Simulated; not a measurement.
# BeK4As2, a composed functional: a self-consistent calculation at fixed positions

Program: an electronic-structure code (development build), plane waves with its own PAW datasets. The cell matches entry 8104384 of the Crystallography Open Database, at 1.009 times its volume per atom.

## Input

Lengths are in Å, energies in eV and positions fractional. Keys for the starting density, mixing and convergence are left out.

```yaml
crystal:
  lattice:
    - [2.848982, 4.93458, 0.0]
    - [-2.848982, 4.93458, 0.0]
    - [0.0, -3.289717, 8.626134]
  atoms:
    - { symbol: Be, position: [0.0, 0.0, 0.0] }
    - { symbol: K, position: [0.37615, 0.37615, 0.12845] }
    - { symbol: K, position: [0.62385, 0.62385, 0.87155] }
    - { symbol: As, position: [0.07985, 0.07985, 0.23955] }
    - { symbol: As, position: [0.92015, 0.92015, 0.76045] }
    - { symbol: K, position: [0.20833, 0.20833, 0.62499] }
    - { symbol: K, position: [0.79167, 0.79167, 0.37501] }
kpoints:
  mp_grid: { grid: [4, 4, 2], shift: [0.5, 0.5, 0.0] }
magnetization:
  spin_polarized: false
scf:
  occupations: { method: fermi_dirac }
  lower_state_search: "off"
hamiltonian:
  pseudopotentials: { kind: paw }
  xc: { exchange: pbe, correlation: pbe }
basis:
  ecutwfc: 420
```

## Result

- Free energy: -15959.1089 eV per cell, -2279.8727 eV per atom (its zero depends on the PAW datasets)
- Energy extrapolated to zero smearing: -15959.1084 eV per cell
- Valence electrons: 68
- k-points at the start of the run: 12
- Spin: not polarised

Electrons near each atom are the smooth valence density's integral over a sphere (radii in Å: Be 1.31, K 1.40, As 1.40). The spheres may overlap, only waves up to 11 Å⁻¹ are summed, and the values aren't ionic charges.

| Atom | Electrons |
|---|---|
| Be 1 | 2.08 |
| K 2 | 7.83 |
| K 3 | 7.83 |
| As 4 | 14.09 |
| As 5 | 14.09 |
| K 6 | 7.83 |
| K 7 | 7.83 |

Long-wave Fourier components of the smooth valence density, as its integral over the cell times exp(-iG·r), in electrons:

| h k l | d, Å | Re | Im |
|---|---|---|---|
| 0 0 1 | 8.626 | 3.39 | 0.00 |
| 0 1 0 | 4.847 | 17.7 | 0.00 |
| 1 0 0 | 4.847 | 17.7 | 0.00 |
| 1 1 -1 | 4.847 | 17.7 | 0.00 |
| 0 1 -1 | 4.611 | 3.38 | 0.00 |
| 1 0 -1 | 4.611 | 3.38 | 0.00 |
| 1 1 0 | 4.611 | 3.38 | 0.00 |
| 0 0 2 | 4.313 | -24.2 | 0.00 |
| 0 1 1 | 3.924 | -15.2 | 0.00 |
| 1 1 -2 | 3.924 | -15.2 | 0.00 |
| 1 0 1 | 3.924 | -15.2 | 0.00 |
| 0 1 -2 | 3.571 | 2.35 | 0.00 |
| 1 0 -2 | 3.571 | 2.35 | 0.00 |
| 1 1 1 | 3.571 | 2.35 | 0.00 |

This state isn't known to be the ground state.
